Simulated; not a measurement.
# CePd3B, PBE: a self-consistent calculation at fixed positions

Program: an electronic-structure code (development build), plane waves with its own PAW datasets. The cell is a known structure type with other elements put in, then strained and with its atoms displaced. It was generated, and needn't be a real material.

## Input

Lengths are in Å, energies in eV and positions fractional. Keys for the starting density, mixing and convergence are left out.

```yaml
crystal:
  lattice:
    - [4.252186, -0.01607, 0.002701]
    - [-0.01607, 4.271797, 0.004466]
    - [0.002701, 0.004466, 4.210792]
  atoms:
    - { symbol: Ce, position: [0.977669, 0.017563, 0.963759] }
    - { symbol: Pd, position: [0.035843, 0.515205, 0.504623] }
    - { symbol: Pd, position: [0.51469, 0.994269, 0.529622] }
    - { symbol: Pd, position: [0.505661, 0.509399, 0.029384] }
    - { symbol: B, position: [0.519482, 0.526293, 0.524405] }
kpoints:
  mp_grid: { grid: [4, 4, 4], shift: [0.5, 0.0, 0.0] }
magnetization:
  spin_polarized: false
scf:
  occupations: { method: fermi_dirac }
  lower_state_search: "off"
hamiltonian:
  pseudopotentials: { kind: paw }
  xc: pbe
basis:
  ecutwfc: 420
```

## Result

- Free energy: -27651.9955 eV per cell, -5530.3991 eV per atom (its zero depends on the PAW datasets)
- Energy extrapolated to zero smearing: -27651.8737 eV per cell
- Valence electrons: 69
- k-points at the start of the run: 32
- Spin: not polarised

Electrons near each atom are the smooth valence density's integral over a sphere (radii in Å: Ce 1.40, Pd 1.40, B 1.15). The spheres may overlap, only waves up to 11 Å⁻¹ are summed, and the values aren't ionic charges.

| Atom | Electrons |
|---|---|
| Ce 1 | 9.45 |
| Pd 2 | 17.60 |
| Pd 3 | 17.64 |
| Pd 4 | 17.61 |
| B 5 | 3.29 |

Long-wave Fourier components of the smooth valence density, as its integral over the cell times exp(-iG·r), in electrons:

| h k l | d, Å | Re | Im |
|---|---|---|---|
| 0 1 0 | 4.272 | -9.14 | 2.28 |
| 1 0 0 | 4.252 | -9.54 | -0.10 |
| 0 0 1 | 4.211 | -9.32 | 2.39 |
| 1 -1 0 | 3.025 | -5.69 | 4.54 |
| 1 1 0 | 3.002 | -5.25 | 2.98 |
| 0 1 1 | 3.002 | -5.46 | 3.22 |
| 0 1 -1 | 2.996 | -5.65 | -6.37 |
| 1 0 1 | 2.994 | -5.90 | 3.56 |
| 1 0 -1 | 2.990 | -5.46 | 1.27 |
| 1 -1 -1 | 2.457 | 30.7 | 1.44 |
| 1 -1 1 | 2.456 | 29.9 | -4.60 |
| 1 1 1 | 2.447 | 29.6 | -7.08 |
| 1 1 -1 | 2.442 | 30.2 | -1.10 |
| 0 2 0 | 2.136 | 26.6 | -2.54 |

This state isn't known to be the ground state.
